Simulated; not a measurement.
# Sr2H2Bi2S4, PBE: a self-consistent calculation at fixed positions

Program: an electronic-structure code (development build), plane waves with its own PAW datasets. The cell is a known structure type with other elements put in, at an estimated volume. It was generated, and needn't be a real material.

## Input

Lengths are in Å, energies in eV and positions fractional. Keys for the starting density, mixing and convergence are left out.

```yaml
crystal:
  lattice:
    - [4.035427, 0.0, 0.0]
    - [0.0, 4.035427, 0.0]
    - [0.0, 0.0, 13.666435]
  atoms:
    - { symbol: Sr, position: [0.25, 0.25, 0.1025] }
    - { symbol: Sr, position: [0.75, 0.75, 0.8975] }
    - { symbol: H, position: [0.75, 0.25, 0.0] }
    - { symbol: H, position: [0.25, 0.75, 0.0] }
    - { symbol: Bi, position: [0.25, 0.25, 0.6286] }
    - { symbol: Bi, position: [0.75, 0.75, 0.3714] }
    - { symbol: S, position: [0.25, 0.25, 0.379] }
    - { symbol: S, position: [0.75, 0.75, 0.621] }
    - { symbol: S, position: [0.25, 0.25, 0.811] }
    - { symbol: S, position: [0.75, 0.75, 0.189] }
kpoints:
  mp_grid: { grid: [5, 5, 2], shift: [0.5, 0.5, 0.0] }
magnetization:
  spin_polarized: false
scf:
  occupations: { method: fermi_dirac }
  lower_state_search: "off"
hamiltonian:
  pseudopotentials: { kind: paw }
  xc: pbe
basis:
  ecutwfc: 420
```

## Result

- Free energy: -35529.3786 eV per cell, -3552.9379 eV per atom (its zero depends on the PAW datasets)
- Energy extrapolated to zero smearing: -35529.3778 eV per cell
- Valence electrons: 76
- k-points at the start of the run: 12
- Spin: not polarised

Electrons near each atom are the smooth valence density's integral over a sphere (radii in Å: Sr 1.40, H 0.66, Bi 1.40, S 1.32). The spheres may overlap, only waves up to 11 Å⁻¹ are summed, and the values aren't ionic charges.

| Atom | Electrons |
|---|---|
| Sr 1 | 8.04 |
| Sr 2 | 8.04 |
| H 3 | 0.66 |
| H 4 | 0.66 |
| Bi 5 | 12.67 |
| Bi 6 | 12.67 |
| S 7 | 5.25 |
| S 8 | 5.25 |
| S 9 | 5.35 |
| S 10 | 5.35 |

Long-wave Fourier components of the smooth valence density, as its integral over the cell times exp(-iG·r), in electrons:

| h k l | d, Å | Re | Im |
|---|---|---|---|
| 0 0 1 | 13.666 | -6.69 | 0.00 |
| 0 0 2 | 6.833 | -1.53 | 0.00 |
| 0 0 3 | 4.556 | 11.0 | 0.00 |
| 0 1 1 | 3.870 | 8.78 | 0.00 |
| 0 1 -1 | 3.870 | -8.78 | 0.00 |
| 1 0 1 | 3.870 | 8.78 | 0.00 |
| 1 0 -1 | 3.870 | -8.78 | 0.00 |
| 0 1 2 | 3.475 | -17.2 | 0.00 |
| 0 1 -2 | 3.475 | 17.2 | 0.00 |
| 1 0 2 | 3.475 | -17.2 | 0.00 |
| 1 0 -2 | 3.475 | 17.2 | 0.00 |
| 0 0 4 | 3.417 | -30.8 | 0.00 |
| 0 1 3 | 3.021 | -4.69 | 0.00 |
| 0 1 -3 | 3.021 | 4.69 | 0.00 |

This state isn't known to be the ground state.
